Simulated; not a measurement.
# Cs2Y2Cd2Br6, a composed functional: a self-consistent calculation at fixed positions

Program: an electronic-structure code (development build), plane waves with its own PAW datasets. The cell is a known structure type with other elements put in, then strained and with its atoms displaced. It was generated, and needn't be a real material.

## Input

Lengths are in Å, energies in eV and positions fractional. Keys for the starting density, mixing and convergence are left out.

```yaml
crystal:
  lattice:
    - [4.424165, -0.001719, -0.008511]
    - [2.215311, -8.198002, -0.05594]
    - [0.022315, -0.072146, -11.520244]
  atoms:
    - { symbol: Cs, position: [0.243262, 0.528728, 0.754677] }
    - { symbol: Cs, position: [0.756051, 0.507057, 0.246639] }
    - { symbol: "Y", position: [0.474481, 0.010176, 0.514378] }
    - { symbol: "Y", position: [0.490649, 0.036599, 0.014048] }
    - { symbol: Cd, position: [0.040713, 0.912983, 0.242934] }
    - { symbol: Cd, position: [0.942533, 0.070226, 0.759188] }
    - { symbol: Br, position: [0.078019, 0.777976, 0.434383] }
    - { symbol: Br, position: [0.91425, 0.263544, 0.972082] }
    - { symbol: Br, position: [0.860152, 0.271588, 0.549426] }
    - { symbol: Br, position: [0.063103, 0.726069, 0.04333] }
    - { symbol: Br, position: [0.433625, 0.118795, 0.261589] }
    - { symbol: Br, position: [0.561292, 0.881281, 0.747569] }
kpoints:
  mp_grid: { grid: [4, 3, 2], shift: [0.0, 0.0, 0.5] }
magnetization:
  spin_polarized: false
scf:
  occupations: { method: fermi_dirac }
  lower_state_search: "off"
hamiltonian:
  pseudopotentials: { kind: paw }
  xc: { exchange: pbe, correlation: pbe }
basis:
  ecutwfc: 420
```

## Result

- Free energy: -52256.8249 eV per cell, -4354.7354 eV per atom (its zero depends on the PAW datasets)
- Energy extrapolated to zero smearing: -52256.6900 eV per cell
- Valence electrons: 122
- k-points at the start of the run: 12
- Spin: not polarised

Electrons near each atom are the smooth valence density's integral over a sphere (radii in Å: Cs 1.40, Y 1.40, Cd 1.40, Br 1.40). The spheres may overlap, only waves up to 11 Å⁻¹ are summed, and the values aren't ionic charges.

| Atom | Electrons |
|---|---|
| Cs 1 | 6.68 |
| Cs 2 | 6.69 |
| Y 3 | 8.80 |
| Y 4 | 8.77 |
| Cd 5 | 18.87 |
| Cd 6 | 18.81 |
| Br 7 | 6.16 |
| Br 8 | 6.12 |
| Br 9 | 6.08 |
| Br 10 | 6.09 |
| Br 11 | 6.14 |
| Br 12 | 6.17 |

Long-wave Fourier components of the smooth valence density, as its integral over the cell times exp(-iG·r), in electrons:

| h k l | d, Å | Re | Im |
|---|---|---|---|
| 0 0 1 | 11.520 | 2.41 | -1.18 |
| 0 1 0 | 8.197 | 45.1 | 0.48 |
| 0 1 1 | 6.718 | 14.1 | -0.45 |
| 0 1 -1 | 6.639 | -15.7 | -1.65 |
| 0 0 2 | 5.760 | -23.9 | -2.11 |
| 0 1 2 | 4.741 | -12.2 | -6.88 |
| 0 1 -2 | 4.685 | -11.6 | -5.36 |
| 1 1 0 | 4.272 | 18.3 | 4.19 |
| 1 0 0 | 4.271 | 23.9 | 1.93 |
| 0 2 0 | 4.098 | 23.5 | -2.18 |
| 1 1 1 | 4.015 | 3.29 | 3.67 |
| 1 0 1 | 4.005 | -2.76 | -1.54 |
| 1 0 -1 | 4.004 | 9.45 | 1.75 |
| 1 1 -1 | 3.996 | -3.81 | 0.57 |

This state isn't known to be the ground state.
